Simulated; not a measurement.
# Fe2O8W2, a composed functional: a self-consistent calculation at fixed positions

Program: an electronic-structure code (development build), plane waves with its own PAW datasets. The cell is a known structure type with other elements put in, at an estimated volume. It was generated, and needn't be a real material.

## Input

Lengths are in Å, energies in eV and positions fractional. Keys for the starting density, mixing and convergence are left out.

```yaml
crystal:
  lattice:
    - [4.65303489, 0.0, 0.0]
    - [0.0, 5.72685881, 0.0]
    - [-0.00260049, 0.0, 4.96423511]
  atoms:
    - { symbol: Fe, position: [0.5, 0.6616, 0.25] }
    - { symbol: Fe, position: [0.5, 0.3384, 0.75] }
    - { symbol: O, position: [0.2241, 0.1105, 0.9204] }
    - { symbol: O, position: [0.7759, 0.1105, 0.5796] }
    - { symbol: O, position: [0.7759, 0.8895, 0.0796] }
    - { symbol: O, position: [0.2241, 0.8895, 0.4204] }
    - { symbol: O, position: [0.2644, 0.3772, 0.3953] }
    - { symbol: O, position: [0.7356, 0.3772, 0.1047] }
    - { symbol: O, position: [0.7356, 0.6228, 0.6047] }
    - { symbol: O, position: [0.2644, 0.6228, 0.8953] }
    - { symbol: W, position: [0.0, 0.1786, 0.25] }
    - { symbol: W, position: [0.0, 0.8214, 0.75] }
kpoints:
  mp_grid: { grid: [4, 3, 4], shift: [0.0, 0.0, 0.5] }
magnetization:
  spin_polarized: false
scf:
  occupations: { method: fermi_dirac }
  lower_state_search: "off"
hamiltonian:
  pseudopotentials: { kind: paw }
  xc:
    exchange: { pbe: { weight: 1.0, kappa: 0.945, mu: 0.101 } }
    correlation: pbe
basis:
  ecutwfc: 420
```

## Result

- Free energy: -33747.1614 eV per cell, -2812.2634 eV per atom (its zero depends on the PAW datasets)
- Energy extrapolated to zero smearing: -33746.9887 eV per cell
- Valence electrons: 108
- k-points at the start of the run: 16
- Spin: not polarised

Electrons near each atom are the smooth valence density's integral over a sphere (radii in Å: Fe 1.40, O 0.95, W 1.40). The spheres may overlap, only waves up to 11 Å⁻¹ are summed, and the values aren't ionic charges.

| Atom | Electrons |
|---|---|
| Fe 1 | 15.79 |
| Fe 2 | 15.79 |
| O 3 | 5.69 |
| O 4 | 5.69 |
| O 5 | 5.69 |
| O 6 | 5.69 |
| O 7 | 5.71 |
| O 8 | 5.71 |
| O 9 | 5.71 |
| O 10 | 5.71 |
| W 11 | 13.32 |
| W 12 | 13.32 |

Long-wave Fourier components of the smooth valence density, as the integral over the cell of the density times exp(-iG·r), in electrons:

| h k l | d, Å | Re | Im |
|---|---|---|---|
| 0 1 0 | 5.727 | -4.10 | 0.00 |
| 1 0 0 | 4.653 | -5.31 | 0.00 |
| 0 1 1 | 3.751 | 3.25 | 0.00 |
| 0 1 -1 | 3.751 | -3.25 | 0.00 |
| 1 1 0 | 3.611 | 24.0 | 0.00 |
| 1 -1 0 | 3.611 | 24.0 | 0.00 |
| 1 1 -1 | 2.921 | 29.7 | 0.00 |
| 1 -1 -1 | 2.921 | -29.7 | 0.00 |
| 1 1 1 | 2.920 | -29.9 | 0.00 |
| 1 -1 1 | 2.920 | 29.9 | 0.00 |
| 0 2 0 | 2.863 | -14.7 | 0.00 |
| 0 0 2 | 2.482 | -19.3 | 0.00 |
| 0 2 1 | 2.480 | -10.3 | 0.00 |
| 0 2 -1 | 2.480 | 10.3 | 0.00 |

This state isn't known to be the ground state. Spin polarisation was switched off, and a magnetic state may lie much lower.
